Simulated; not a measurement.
# BaIrO3, a composed functional: a self-consistent calculation at fixed positions

Program: an electronic-structure code (development build), plane waves with its own PAW datasets. The cell is strained, with displaced atoms. It was generated, and needn't be a real material.

## Input

Lengths are in Å, energies in eV and positions fractional. Keys for the starting density, mixing and convergence are left out.

```yaml
crystal:
  lattice:
    - [4.030065, -0.035645, -0.007262]
    - [-0.035645, 4.056235, -0.014854]
    - [-0.007262, -0.014854, 4.030808]
  atoms:
    - { symbol: Ba, position: [0.45741, 0.485509, 0.47626] }
    - { symbol: Ir, position: [0.993129, 0.979146, 0.988494] }
    - { symbol: O, position: [0.977975, 0.47284, 0.029277] }
    - { symbol: O, position: [0.512887, 0.990671, 0.99658] }
    - { symbol: O, position: [0.04039, 0.009589, 0.445297] }
kpoints:
  mp_grid: { grid: [5, 5, 5], shift: [0.0, 0.0, 0.0] }
magnetization:
  spin_polarized: false
scf:
  occupations: { method: tetrahedron }
  lower_state_search: "off"
hamiltonian:
  pseudopotentials: { kind: paw }
  xc: { exchange: r2scan, correlation: pbe }
basis:
  ecutwfc: 500
```

## Result

- Free energy: -19616.9615 eV per cell, -3923.3923 eV per atom (its zero depends on the PAW datasets)
- Valence electrons: 45
- k-points at the start of the run: 63
- Spin: not polarised

Electrons near each atom are the smooth valence density's integral over a sphere (radii in Å: Ba 1.40, Ir 1.40, O 0.95). The spheres may overlap, only waves up to 11 Å⁻¹ are summed, and the values aren't ionic charges.

| Atom | Electrons |
|---|---|
| Ba 1 | 7.44 |
| Ir 2 | 16.42 |
| O 3 | 5.76 |
| O 4 | 5.77 |
| O 5 | 5.81 |

Long-wave Fourier components of the smooth valence density, as the integral over the cell of the density times exp(-iG·r), in electrons:

| h k l | d, Å | Re | Im |
|---|---|---|---|
| 0 1 0 | 4.056 | 12.0 | 0.22 |
| 0 0 1 | 4.031 | 12.3 | -2.49 |
| 1 0 0 | 4.030 | 12.0 | -1.05 |
| 1 -1 0 | 2.884 | 8.02 | -0.37 |
| 0 1 -1 | 2.870 | 8.67 | 0.72 |
| 1 0 -1 | 2.855 | 8.54 | 4.40 |
| 0 1 1 | 2.848 | 7.85 | 1.82 |
| 1 0 1 | 2.845 | 7.68 | 2.01 |
| 1 1 0 | 2.834 | 7.57 | 0.09 |
| 1 -1 1 | 2.348 | -5.27 | -0.02 |
| 1 -1 -1 | 2.343 | -4.99 | 0.68 |
| 1 1 -1 | 2.327 | -4.26 | 1.05 |
| 1 1 1 | 2.310 | -5.37 | 0.40 |
| 0 2 0 | 2.028 | 15.6 | 2.72 |

This state isn't known to be the ground state.
